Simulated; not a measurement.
# BaTiO3, B3LYP: a self-consistent calculation at fixed positions

Program: an electronic-structure code (development build), plane waves with its own PAW datasets. The cell matches entry 9015236 of the Crystallography Open Database, at 0.987 times its volume per atom.

## Input

Lengths are in Å, energies in eV and positions fractional. Keys for the starting density, mixing and convergence are left out.

```yaml
crystal:
  lattice:
    - [3.98589807, 0.0, 0.0]
    - [0.01092081, 3.98587816, 0.0]
    - [0.01092081, 0.01089095, 3.9858682]
  atoms:
    - { symbol: Ba, position: [0.0, 0.0, 0.0], spin: 0.0 }
    - { symbol: Ti, position: [0.4853, 0.4853, 0.4853], spin: 1.0 }
    - { symbol: O, position: [0.5088, 0.5088, 0.0185], spin: 0.0 }
    - { symbol: O, position: [0.0185, 0.5088, 0.5088], spin: 0.0 }
    - { symbol: O, position: [0.5088, 0.0185, 0.5088], spin: 0.0 }
kpoints:
  mp_grid: { grid: [3, 3, 3], shift: [0, 0, 0] }
magnetization:
  spin_polarized: true
scf:
  occupations: { method: fermi_dirac }
hamiltonian:
  pseudopotentials: { kind: paw }
  xc: b3lyp
basis:
  ecutwfc: 420
```

## Result

The hybrid ran on the mesh above. Its free energy and density were then corrected to a 5×5×5 mesh, by adding the change that a BLYP run showed between the two meshes.

- Free energy: -10187.4243 eV per cell, -2037.4849 eV per atom (its zero depends on the PAW datasets)
- Valence electrons: 40
- k-points at the start of the run: 6
- Spin: collinear, with every site's spin moment under 0.01 μB

Electrons near each atom are the smooth valence density's integral over a sphere (radii in Å: Ba 1.40, Ti 1.40, O 0.95). The spheres may overlap, only waves up to 11 Å⁻¹ are summed, and the values aren't ionic charges.

| Atom | Electrons |
|---|---|
| Ba 1 | 7.44 |
| Ti 2 | 11.94 |
| O 3 | 5.78 |
| O 4 | 5.78 |
| O 5 | 5.78 |

Long-wave Fourier components of the smooth valence density, as its integral over the cell times exp(-iG·r), in electrons:

| h k l | d, Å | Re | Im |
|---|---|---|---|
| 0 0 1 | 3.986 | -8.50 | -0.84 |
| 1 0 0 | 3.986 | -8.50 | -0.84 |
| 0 1 0 | 3.986 | -8.50 | -0.84 |
| 1 0 1 | 2.822 | 5.43 | 2.31 |
| 0 1 1 | 2.822 | 5.43 | 2.31 |
| 1 1 0 | 2.822 | 5.43 | 2.31 |
| 0 1 -1 | 2.815 | 5.43 | 0.00 |
| 1 0 -1 | 2.815 | 5.43 | 0.00 |
| 1 -1 0 | 2.815 | 5.43 | 0.00 |
| 1 1 1 | 2.308 | 7.10 | -4.08 |
| 1 1 -1 | 2.299 | 7.10 | -1.36 |
| 1 -1 1 | 2.299 | 7.10 | -1.36 |
| 1 -1 -1 | 2.299 | 7.10 | 1.36 |
| 0 0 2 | 1.993 | 14.6 | -0.54 |

This state isn't known to be the ground state. A hybrid can settle in a wrong state on a partly filled d or f shell, so these values are doubtful.
